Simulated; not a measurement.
# Se12Ga6Cd3, r2SCAN: a self-consistent calculation at fixed positions

Program: an electronic-structure code (development build), plane waves with its own PAW datasets. The cell is a slab in vacuum. It was generated, and needn't be a real material.

## Input

Lengths are in Å, energies in eV and positions fractional. Keys for the starting density, mixing and convergence are left out.

```yaml
crystal:
  lattice:
    - [5.848774, 0.0, 0.0]
    - [2.600412, -10.55168, 0.0]
    - [0.0, 0.0, 25.71068514]
  atoms:
    - { symbol: Se, position: [0.574234, 0.377163, 0.41461301] }
    - { symbol: Se, position: [0.740116, 0.854043, 0.53745017] }
    - { symbol: Se, position: [0.976171, 0.416019, 0.65665015] }
    - { symbol: Se, position: [0.136913, 0.23884, 0.33060185] }
    - { symbol: Se, position: [0.341877, 0.76543, 0.44457162] }
    - { symbol: Se, position: [0.600557, 0.256104, 0.5683506] }
    - { symbol: Se, position: [0.919039, 0.589115, 0.34929669] }
    - { symbol: Se, position: [0.238467, 0.115597, 0.48356651] }
    - { symbol: Se, position: [0.352575, 0.653597, 0.59471463] }
    - { symbol: Se, position: [0.696216, 0.012441, 0.38594008] }
    - { symbol: Se, position: [0.963138, 0.503069, 0.50720171] }
    - { symbol: Se, position: [0.231095, 0.045854, 0.64254191] }
    - { symbol: Ga, position: [0.294795, 0.40117, 0.33963812] }
    - { symbol: Ga, position: [0.538771, 0.934699, 0.46654685] }
    - { symbol: Ga, position: [0.75361, 0.443232, 0.58500053] }
    - { symbol: Ga, position: [0.672572, 0.557358, 0.43746235] }
    - { symbol: Ga, position: [0.954113, 0.076474, 0.54732708] }
    - { symbol: Ga, position: [0.097728, 0.581482, 0.66939815] }
    - { symbol: Cd, position: [0.107391, 0.794453, 0.37007068] }
    - { symbol: Cd, position: [0.274289, 0.290767, 0.50095209] }
    - { symbol: Cd, position: [0.511203, 0.80658, 0.62059483] }
kpoints:
  mp_grid: { grid: [3, 2, 1], shift: [0.5, 0.0, 0.0] }
magnetization:
  spin_polarized: false
scf:
  occupations: { method: fermi_dirac, width: 0.0211 }
  lower_state_search: "off"
hamiltonian:
  pseudopotentials: { kind: paw }
  xc: r2scan
efield:
  axis: 3
  dipole_correction: true
  amplitude: 0.263
basis:
  ecutwfc: 500
```

## Result

- Free energy: -113283.6581 eV per cell, -5394.4599 eV per atom (its zero depends on the PAW datasets)
- Energy extrapolated to zero smearing: -113283.6405 eV per cell
- Valence electrons: 330
- k-points at the start of the run: 4
- Spin: not polarised

Electrons near each atom are the smooth valence density's integral over a sphere (radii in Å: Se 1.40, Ga 1.40, Cd 1.40). The spheres may overlap, only waves up to 11 Å⁻¹ are summed, and the values aren't ionic charges.

| Atom | Electrons |
|---|---|
| Se 1 | 15.06 |
| Se 2 | 15.07 |
| Se 3 | 15.30 |
| Se 4 | 14.93 |
| Se 5 | 15.16 |
| Se 6 | 15.07 |
| Se 7 | 14.90 |
| Se 8 | 15.79 |
| Se 9 | 15.17 |
| Se 10 | 14.81 |
| Se 11 | 15.09 |
| Se 12 | 14.74 |
| Ga 13 | 12.00 |
| Ga 14 | 12.27 |
| Ga 15 | 12.04 |
| Ga 16 | 11.99 |
| Ga 17 | 11.67 |
| Ga 18 | 12.01 |
| Cd 19 | 18.68 |
| Cd 20 | 19.29 |
| Cd 21 | 18.90 |

Long-wave Fourier components of the smooth valence density, as its integral over the cell times exp(-iG·r), in electrons:

| h k l | d, Å | Re | Im |
|---|---|---|---|
| 0 0 1 | 25.711 | -260 | -4.63 |
| 0 0 2 | 12.855 | 104 | 2.54 |
| 0 1 0 | 10.552 | -23.1 | -0.65 |
| 0 1 1 | 9.762 | 4.08 | 0.63 |
| 0 1 -1 | 9.762 | 16.6 | 1.53 |
| 0 0 3 | 8.570 | 27.9 | 5.30 |
| 0 1 2 | 8.156 | 15.9 | -5.71 |
| 0 1 -2 | 8.156 | 13.3 | -5.86 |
| 0 1 3 | 6.652 | -14.2 | 19.2 |
| 0 1 -3 | 6.652 | -38.9 | 18.4 |
| 0 0 4 | 6.428 | -61.8 | -11.2 |
| 1 0 0 | 5.679 | 0.88 | -24.7 |
| 1 1 0 | 5.590 | -40.7 | -22.7 |
| 1 0 1 | 5.545 | 9.86 | 5.52 |

This state isn't known to be the ground state.
